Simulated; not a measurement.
# PrO6C3H3, PBEsol: a self-consistent calculation at fixed positions

Program: an electronic-structure code (development build), plane waves with its own PAW datasets. The cell is a slab in vacuum. It was generated, and needn't be a real material.

## Input

Lengths are in Å, energies in eV and positions fractional. Keys for the starting density, mixing and convergence are left out.

```yaml
crystal:
  lattice:
    - [6.277629, 0.0, 0.0]
    - [-2.72147, -5.726903, 0.0]
    - [0.0, 0.0, 19.88143694]
  atoms:
    - { symbol: Pr, position: [0.053745, 0.05211, 0.45103083] }
    - { symbol: O, position: [0.446722, 0.027422, 0.43305565] }
    - { symbol: O, position: [0.728709, 0.723364, 0.50586279] }
    - { symbol: O, position: [0.023684, 0.437459, 0.42753449] }
    - { symbol: O, position: [0.95204, 0.203725, 0.57246551] }
    - { symbol: O, position: [0.391944, 0.407828, 0.52040681] }
    - { symbol: O, position: [0.215448, 0.967629, 0.56321839] }
    - { symbol: C, position: [0.759459, 0.216634, 0.57236192] }
    - { symbol: C, position: [0.556546, 0.557422, 0.48126828] }
    - { symbol: C, position: [0.199196, 0.751825, 0.57149958] }
    - { symbol: H, position: [0.64802, 0.152453, 0.52491961] }
    - { symbol: H, position: [0.551657, 0.549962, 0.43071219] }
    - { symbol: H, position: [0.148529, 0.640852, 0.52647678] }
kpoints:
  mp_grid: { grid: [3, 3, 1], shift: [0.0, 0.0, 0.0] }
magnetization:
  spin_polarized: false
scf:
  occupations: { method: fermi_dirac, width: 0.0353 }
  lower_state_search: "off"
hamiltonian:
  pseudopotentials: { kind: paw }
  xc: pbesol
efield:
  axis: 3
  dipole_correction: true
  amplitude: 0.265
basis:
  ecutwfc: 420
```

## Result

- Free energy: -10980.2887 eV per cell, -844.6376 eV per atom (its zero depends on the PAW datasets)
- Energy extrapolated to zero smearing: -10980.2352 eV per cell
- Valence electrons: 64
- k-points at the start of the run: 5
- Spin: not polarised

Electrons near each atom are the smooth valence density's integral over a sphere (radii in Å: Pr 1.40, O 0.95, C 1.06, H 0.66). The spheres may overlap, only waves up to 11 Å⁻¹ are summed, and the values aren't ionic charges.

| Atom | Electrons |
|---|---|
| Pr 1 | 10.19 |
| O 2 | 5.29 |
| O 3 | 5.96 |
| O 4 | 5.29 |
| O 5 | 5.78 |
| O 6 | 5.79 |
| O 7 | 5.67 |
| C 8 | 4.42 |
| C 9 | 5.51 |
| C 10 | 4.11 |
| H 11 | 0.74 |
| H 12 | 0.99 |
| H 13 | 0.81 |

Long-wave Fourier components of the smooth valence density, as its integral over the cell times exp(-iG·r), in electrons:

| h k l | d, Å | Re | Im |
|---|---|---|---|
| 0 0 1 | 19.881 | -59.4 | -0.14 |
| 0 0 2 | 9.941 | 47.0 | 0.32 |
| 0 0 3 | 6.627 | -29.8 | -0.53 |
| 0 1 0 | 5.727 | 7.44 | -6.61 |
| 1 0 0 | 5.670 | 7.82 | -6.26 |
| 0 1 1 | 5.503 | -6.51 | 6.13 |
| 0 1 -1 | 5.503 | -6.43 | 5.14 |
| 1 0 1 | 5.453 | -6.88 | 6.01 |
| 1 0 -1 | 5.453 | -6.31 | 5.07 |
| 1 -1 0 | 5.333 | 6.77 | 0.24 |
| 1 -1 1 | 5.151 | -7.80 | -1.14 |
| 1 -1 -1 | 5.151 | -7.57 | 1.01 |
| 0 0 4 | 4.970 | 12.1 | 0.71 |
| 0 1 2 | 4.962 | 3.88 | -3.64 |

This state isn't known to be the ground state.
